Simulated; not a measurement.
# NH2, r2SCAN: a self-consistent calculation at fixed positions

Program: an electronic-structure code (development build), plane waves with its own PAW datasets. The system is an isolated atom, molecule or cluster in a periodic box.

## Input

Lengths are in Å, energies in eV and positions fractional. Keys for the starting density, mixing and convergence are left out.

```yaml
crystal:
  lattice:
    - [9.841619, 0.0, 0.0]
    - [0.0, 8.844956, 0.0]
    - [0.0, 0.0, 10.79431]
  atoms:
    - { symbol: "N", position: [0.466340169, 0.483389994, 0.498735652], spin: 1.0 }
    - { symbol: H, position: [0.533659831, 0.483013843, 0.578304297] }
    - { symbol: H, position: [0.52860108, 0.516986157, 0.421695703] }
kpoints:
  mp_grid: { grid: [1, 1, 1], shift: [0.0, 0.0, 0.0] }
magnetization:
  spin_polarized: true
scf:
  occupations: { method: gaussian, width: 0.0648 }
hamiltonian:
  pseudopotentials: { kind: paw }
  xc: r2scan
basis:
  ecutwfc: 500
```

## Result

- Free energy: -415.1161 eV per cell, -138.3720 eV per atom (its zero depends on the PAW datasets)
- Energy extrapolated to zero smearing: -415.1161 eV per cell
- Valence electrons: 7
- k-points at the start of the run: 1
- Spin: collinear
- Total spin moment of the cell: about 1.0 μB

Electrons near each atom are the smooth valence density's integral over a sphere (radii in Å: N 1.02, H 0.66). The spheres may overlap, only waves up to 11 Å⁻¹ are summed, and the values aren't ionic charges. The spin moments are the program's own, from other spheres that don't overlap.

| Atom | Electrons | Spin moment, μB |
|---|---|---|
| N 1 | 4.85 | 0.28 |
| H 2 | 0.86 | -0.01 |
| H 3 | 0.87 | -0.01 |

Long-wave Fourier components of the smooth valence density, as its integral over the cell times exp(-iG·r), in electrons:

| h k l | d, Å | Re | Im |
|---|---|---|---|
| 0 0 1 | 10.794 | -6.58 | -0.04 |
| 1 0 0 | 9.842 | -6.52 | -0.83 |
| 0 1 0 | 8.845 | -6.60 | -0.55 |
| 1 0 1 | 7.273 | 6.11 | 0.87 |
| 1 0 -1 | 7.273 | 6.15 | 0.79 |
| 0 1 1 | 6.841 | 6.27 | 0.56 |
| 0 1 -1 | 6.841 | 6.14 | 0.49 |
| 1 1 0 | 6.579 | 6.02 | 1.28 |
| 1 -1 0 | 6.579 | 6.27 | 0.27 |
| 1 1 1 | 5.617 | -5.71 | -1.28 |
| 1 1 -1 | 5.617 | -5.62 | -1.23 |
| 1 -1 1 | 5.617 | -5.83 | -0.34 |
| 1 -1 -1 | 5.617 | -5.99 | -0.24 |
| 0 0 2 | 5.397 | 5.48 | 0.07 |

This state isn't known to be the ground state.
